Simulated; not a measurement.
# MnAs, PBE: a self-consistent calculation at fixed positions

Program: an electronic-structure code (development build), plane waves with its own PAW datasets. The cell is a known structure type with other elements put in, at an estimated volume. It was generated, and needn't be a real material.

## Input

Lengths are in Å, energies in eV and positions fractional. Keys for the starting density, mixing and convergence are left out.

```yaml
crystal:
  lattice:
    - [0.0, 2.64512404, 2.64512404]
    - [2.64512404, 0.0, 2.64512404]
    - [2.64512404, 2.64512404, 0.0]
  atoms:
    - { symbol: Mn, position: [0.0, 0.0, 0.0], spin: 4.0 }
    - { symbol: As, position: [0.5, 0.5, 0.5] }
kpoints:
  mp_grid: { grid: [6, 6, 6], shift: [0.0, 0.0, 0.0] }
magnetization:
  spin_polarized: true
scf:
  occupations: { method: fermi_dirac, width: 0.0282 }
hamiltonian:
  pseudopotentials: { kind: paw }
  xc: pbe
basis:
  ecutwfc: 420
```

## Result

- Free energy: -8755.0885 eV per cell, -4377.5443 eV per atom (its zero depends on the PAW datasets)
- Energy extrapolated to zero smearing: -8755.0871 eV per cell
- Valence electrons: 30
- k-points at the start of the run: 16
- Spin: collinear
- Total spin moment of the cell: about 3.9 μB

Electrons near each atom are the smooth valence density's integral over a sphere (radii in Å: Mn 1.40, As 1.40). The spheres may overlap, only waves up to 11 Å⁻¹ are summed, and the values aren't ionic charges. The spin moments are the program's own, from other spheres that don't overlap.

| Atom | Electrons | Spin moment, μB |
|---|---|---|
| Mn 1 | 14.13 | 3.79 |
| As 2 | 14.14 | -0.10 |

Long-wave Fourier components of the smooth valence density, as its integral over the cell times exp(-iG·r), in electrons:

| h k l | d, Å | Re | Im |
|---|---|---|---|
| 0 0 1 | 3.054 | 0.26 | 0.00 |
| 0 1 0 | 3.054 | 0.26 | 0.00 |
| 1 0 0 | 3.054 | 0.26 | 0.00 |
| 1 1 1 | 3.054 | 0.26 | 0.00 |
| 0 1 1 | 2.645 | 18.7 | 0.00 |
| 1 0 1 | 2.645 | 18.7 | 0.00 |
| 1 1 0 | 2.645 | 18.7 | 0.00 |
| 0 1 -1 | 1.870 | 13.7 | 0.00 |
| 1 0 -1 | 1.870 | 13.7 | 0.00 |
| 1 1 2 | 1.870 | 13.7 | 0.00 |
| 1 2 1 | 1.870 | 13.7 | 0.00 |
| 1 -1 0 | 1.870 | 13.7 | 0.00 |
| 2 1 1 | 1.870 | 13.7 | 0.00 |
| 0 1 2 | 1.595 | 0.28 | 0.00 |

This state isn't known to be the ground state.
